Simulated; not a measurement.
# AgNiRh3, a composed functional: a self-consistent calculation at fixed positions

Program: an electronic-structure code (development build), plane waves with its own PAW datasets. The cell is a known structure type with other elements put in, at an estimated volume. It was generated, and needn't be a real material.

## Input

Lengths are in Å, energies in eV and positions fractional. Keys for the starting density, mixing and convergence are left out.

```yaml
crystal:
  lattice:
    - [4.037412, 0.0, 0.0]
    - [0.0, 4.037412, 0.0]
    - [0.0, 0.0, 4.037412]
  atoms:
    - { symbol: Ag, position: [0.0, 0.0, 0.0] }
    - { symbol: Ni, position: [0.5, 0.5, 0.5] }
    - { symbol: Rh, position: [0.0, 0.5, 0.5] }
    - { symbol: Rh, position: [0.5, 0.0, 0.5] }
    - { symbol: Rh, position: [0.5, 0.5, 0.0] }
kpoints:
  mp_grid: { grid: [5, 5, 5], shift: [0.0, 0.0, 0.0] }
magnetization:
  spin_polarized: false
scf:
  occupations: { method: fermi_dirac }
  lower_state_search: "off"
hamiltonian:
  pseudopotentials: { kind: paw }
  xc:
    exchange: { pbe: { weight: 1.0, kappa: 1.181, mu: 0.2754 } }
    correlation: pbesol
basis:
  ecutwfc: 420
```

## Result

- Free energy: -32886.2442 eV per cell, -6577.2488 eV per atom (its zero depends on the PAW datasets)
- Energy extrapolated to zero smearing: -32886.0864 eV per cell
- Valence electrons: 88
- k-points at the start of the run: 10
- Spin: not polarised

Electrons near each atom are the smooth valence density's integral over a sphere (radii in Å: Ag 1.40, Ni 1.38, Rh 1.40). The spheres may overlap, only waves up to 11 Å⁻¹ are summed, and the values aren't ionic charges.

| Atom | Electrons |
|---|---|
| Ag 1 | 18.15 |
| Ni 2 | 21.32 |
| Rh 3 | 17.04 |
| Rh 4 | 17.04 |
| Rh 5 | 17.04 |

Long-wave Fourier components of the smooth valence density, as its integral over the cell times exp(-iG·r), in electrons:

| h k l | d, Å | Re | Im |
|---|---|---|---|
| 0 0 1 | 4.037 | -13.3 | 0.00 |
| 0 1 0 | 4.037 | -13.3 | 0.00 |
| 1 0 0 | 4.037 | -13.3 | 0.00 |
| 0 1 1 | 2.855 | 15.1 | 0.00 |
| 0 1 -1 | 2.855 | 15.1 | 0.00 |
| 1 0 1 | 2.855 | 15.1 | 0.00 |
| 1 0 -1 | 2.855 | 15.1 | 0.00 |
| 1 1 0 | 2.855 | 15.1 | 0.00 |
| 1 -1 0 | 2.855 | 15.1 | 0.00 |
| 1 1 1 | 2.331 | 23.2 | 0.00 |
| 1 1 -1 | 2.331 | 23.2 | 0.00 |
| 1 -1 1 | 2.331 | 23.2 | 0.00 |
| 1 -1 -1 | 2.331 | 23.2 | 0.00 |
| 0 0 2 | 2.019 | 39.4 | 0.00 |

This state isn't known to be the ground state.
